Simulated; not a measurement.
# Br5Be2Rb, r2SCAN: a self-consistent calculation at fixed positions

Program: an electronic-structure code (development build), plane waves with its own PAW datasets. The cell is a known structure type with other elements put in, then strained and with its atoms displaced. It was generated, and needn't be a real material.

## Input

Lengths are in Å, energies in eV and positions fractional. Keys for the starting density, mixing and convergence are left out.

```yaml
crystal:
  lattice:
    - [4.999264, 2.950957, 0.015885]
    - [5.050468, -2.95914, 0.032169]
    - [0.0977, -0.022516, -7.633628]
  atoms:
    - { symbol: Br, position: [0.328823, 0.311979, 0.200837] }
    - { symbol: Br, position: [0.582634, 0.914443, 0.475884] }
    - { symbol: Be, position: [0.688984, 0.600991, 0.585085] }
    - { symbol: Br, position: [0.658992, 0.679169, 0.825631] }
    - { symbol: Br, position: [0.035705, 0.377024, 0.532484] }
    - { symbol: Be, position: [0.36526, 0.264462, 0.436333] }
    - { symbol: Br, position: [0.468226, 0.479443, 0.530176] }
    - { symbol: Rb, position: [0.994729, 0.00944, 0.99972] }
kpoints:
  mp_grid: { grid: [4, 4, 3], shift: [0.5, 0.5, 0.0] }
magnetization:
  spin_polarized: false
scf:
  occupations: { method: fermi_dirac }
  lower_state_search: "off"
hamiltonian:
  pseudopotentials: { kind: paw }
  xc: r2scan
basis:
  ecutwfc: 500
```

## Result

- Free energy: -17430.7178 eV per cell, -2178.8397 eV per atom (its zero depends on the PAW datasets)
- Energy extrapolated to zero smearing: -17430.7178 eV per cell
- Valence electrons: 48
- k-points at the start of the run: 24
- Spin: not polarised

Electrons near each atom are the smooth valence density's integral over a sphere (radii in Å: Br 1.40, Be 1.31, Rb 1.40). The spheres may overlap, only waves up to 11 Å⁻¹ are summed, and the values aren't ionic charges.

| Atom | Electrons |
|---|---|
| Br 1 | 6.39 |
| Br 2 | 6.64 |
| Be 3 | 4.46 |
| Br 4 | 6.35 |
| Br 5 | 6.63 |
| Be 6 | 4.57 |
| Br 7 | 6.68 |
| Rb 8 | 7.43 |

Long-wave Fourier components of the smooth valence density, as its integral over the cell times exp(-iG·r), in electrons:

| h k l | d, Å | Re | Im |
|---|---|---|---|
| 0 0 1 | 7.634 | -8.55 | 1.28 |
| 0 1 0 | 5.116 | -3.34 | -2.65 |
| 1 0 0 | 5.073 | -4.70 | 0.63 |
| 1 1 0 | 5.024 | -5.47 | -1.99 |
| 0 1 1 | 4.258 | 1.52 | -0.52 |
| 0 1 -1 | 4.241 | 16.2 | 4.64 |
| 1 0 1 | 4.233 | 1.49 | 0.88 |
| 1 0 -1 | 4.218 | 16.2 | -0.35 |
| 1 1 1 | 4.213 | 16.5 | 1.75 |
| 1 1 -1 | 4.182 | 0.84 | -1.23 |
| 0 0 2 | 3.817 | 12.1 | -1.07 |
| 0 1 2 | 3.066 | -1.12 | 2.11 |
| 1 0 2 | 3.056 | -0.21 | -0.35 |
| 0 1 -2 | 3.053 | 7.98 | -3.39 |

This state isn't known to be the ground state.
